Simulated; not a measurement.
# ZrInAu2, a composed functional: a self-consistent calculation at fixed positions

Program: an electronic-structure code (development build), plane waves with its own PAW datasets. The cell is strained, with displaced atoms. It was generated, and needn't be a real material.

## Input

Lengths are in Å, energies in eV and positions fractional. Keys for the starting density, mixing and convergence are left out.

```yaml
crystal:
  lattice:
    - [0.049048, 3.327989, 3.367208]
    - [3.349415, 0.074391, 3.341866]
    - [3.372876, 3.326107, 0.05093]
  atoms:
    - { symbol: Zr, position: [0.499152, 0.503987, 0.487786] }
    - { symbol: In, position: [0.99914, 0.006387, 0.001995] }
    - { symbol: Au, position: [0.249485, 0.252489, 0.256431] }
    - { symbol: Au, position: [0.75347, 0.743301, 0.74404] }
kpoints:
  mp_grid: { grid: [3, 3, 3], shift: [0, 0, 0] }
magnetization:
  spin_polarized: false
scf:
  occupations: { method: fermi_dirac }
hamiltonian:
  pseudopotentials: { kind: paw }
  xc:
    exchange: pbe
    correlation: pbe
    exx: { coeff: 0.147, omega: 0.114 }
basis:
  ecutwfc: 420
```

## Result

The hybrid ran on the mesh above. Its free energy and density were then corrected to a 5×5×5 mesh, by adding the change that a PBE run showed between the two meshes.

- Free energy: -36089.1613 eV per cell, -9022.2903 eV per atom (its zero depends on the PAW datasets)
- Valence electrons: 63
- k-points at the start of the run: 14
- Spin: not polarised

Electrons near each atom are the smooth valence density's integral over a sphere (radii in Å: Zr 1.40, In 1.40, Au 1.40). The spheres may overlap, only waves up to 11 Å⁻¹ are summed, and the values aren't ionic charges.

| Atom | Electrons |
|---|---|
| Zr 1 | 10.00 |
| In 2 | 11.62 |
| Au 3 | 18.06 |
| Au 4 | 18.07 |

Long-wave Fourier components of the smooth valence density, as its integral over the cell times exp(-iG·r), in electrons:

| h k l | d, Å | Re | Im |
|---|---|---|---|
| 1 1 1 | 3.899 | 3.14 | -0.87 |
| 1 0 0 | 3.823 | 1.95 | 0.00 |
| 0 0 1 | 3.820 | 0.54 | -0.69 |
| 0 1 0 | 3.784 | 0.81 | -0.18 |
| 0 1 1 | 3.336 | -10.7 | -0.39 |
| 1 1 0 | 3.328 | -10.7 | -0.52 |
| 1 0 1 | 3.289 | -10.7 | 0.76 |
| 1 1 2 | 2.368 | 28.1 | 0.22 |
| 2 1 1 | 2.367 | 28.2 | -0.11 |
| 1 2 1 | 2.365 | 28.1 | -0.10 |
| 1 0 -1 | 2.348 | 27.9 | -0.33 |
| 1 -1 0 | 2.317 | 27.4 | -0.01 |
| 0 1 -1 | 2.313 | 27.3 | -0.31 |
| 1 2 2 | 2.029 | -0.16 | -0.86 |

This state isn't known to be the ground state.
